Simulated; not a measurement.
# LiCo3, PBE: a self-consistent calculation at fixed positions

Program: an electronic-structure code (development build), plane waves with its own PAW datasets. The cell is a known structure type with other elements put in, then strained and with its atoms displaced. It was generated, and needn't be a real material.

## Input

Lengths are in Å, energies in eV and positions fractional. Keys for the starting density, mixing and convergence are left out.

```yaml
crystal:
  lattice:
    - [-0.003743, 0.000318, 4.434633]
    - [2.539976, -0.000543, -0.002142]
    - [1.270976, 4.121402, -2.218092]
  atoms:
    - { symbol: Li, position: [0.002298, 0.066732, 0.986505] }
    - { symbol: Co, position: [0.488257, 0.563224, 0.982984] }
    - { symbol: Co, position: [0.098668, 0.162997, 0.558411] }
    - { symbol: Co, position: [0.502089, 0.784211, 0.529194] }
kpoints:
  mp_grid: { grid: [5, 7, 5], shift: [0.0, 0.0, 0.0] }
magnetization:
  spin_polarized: false
scf:
  occupations: { method: methfessel_paxton, width: 0.2608 }
  lower_state_search: "off"
hamiltonian:
  pseudopotentials: { kind: paw }
  xc: pbe
basis:
  ecutwfc: 420
```

## Result

- Free energy: -15580.9356 eV per cell, -3895.2339 eV per atom (its zero depends on the PAW datasets)
- Energy extrapolated to zero smearing: -15580.9402 eV per cell
- Valence electrons: 54
- k-points at the start of the run: 88
- Spin: not polarised

Electrons near each atom are the smooth valence density's integral over a sphere (radii in Å: Li 1.40, Co 1.39). The spheres may overlap, only waves up to 11 Å⁻¹ are summed, and the values aren't ionic charges.

| Atom | Electrons |
|---|---|
| Li 1 | 3.40 |
| Co 2 | 16.95 |
| Co 3 | 17.09 |
| Co 4 | 17.00 |

Long-wave Fourier components of the smooth valence density, as its integral over the cell times exp(-iG·r), in electrons:

| h k l | d, Å | Re | Im |
|---|---|---|---|
| 0 0 1 | 4.122 | -10.9 | 9.52 |
| 1 0 0 | 3.906 | -14.5 | -9.10 |
| 1 0 -1 | 3.905 | -11.6 | 6.19 |
| 0 1 0 | 2.428 | -0.51 | 5.00 |
| 0 1 1 | 2.427 | -15.3 | 3.30 |
| 1 0 1 | 2.336 | -4.33 | 5.05 |
| 1 0 -2 | 2.336 | -8.50 | -1.32 |
| 2 0 -1 | 2.217 | -4.97 | 6.53 |
| 1 -1 -1 | 2.206 | 7.62 | -12.6 |
| 1 1 0 | 2.202 | 8.14 | -24.3 |
| 0 0 2 | 2.061 | 27.4 | -7.65 |
| 2 0 0 | 1.953 | 22.9 | -7.75 |
| 2 0 -2 | 1.953 | 27.7 | -2.23 |
| 1 -1 0 | 1.945 | 16.4 | 17.6 |

This state isn't known to be the ground state.
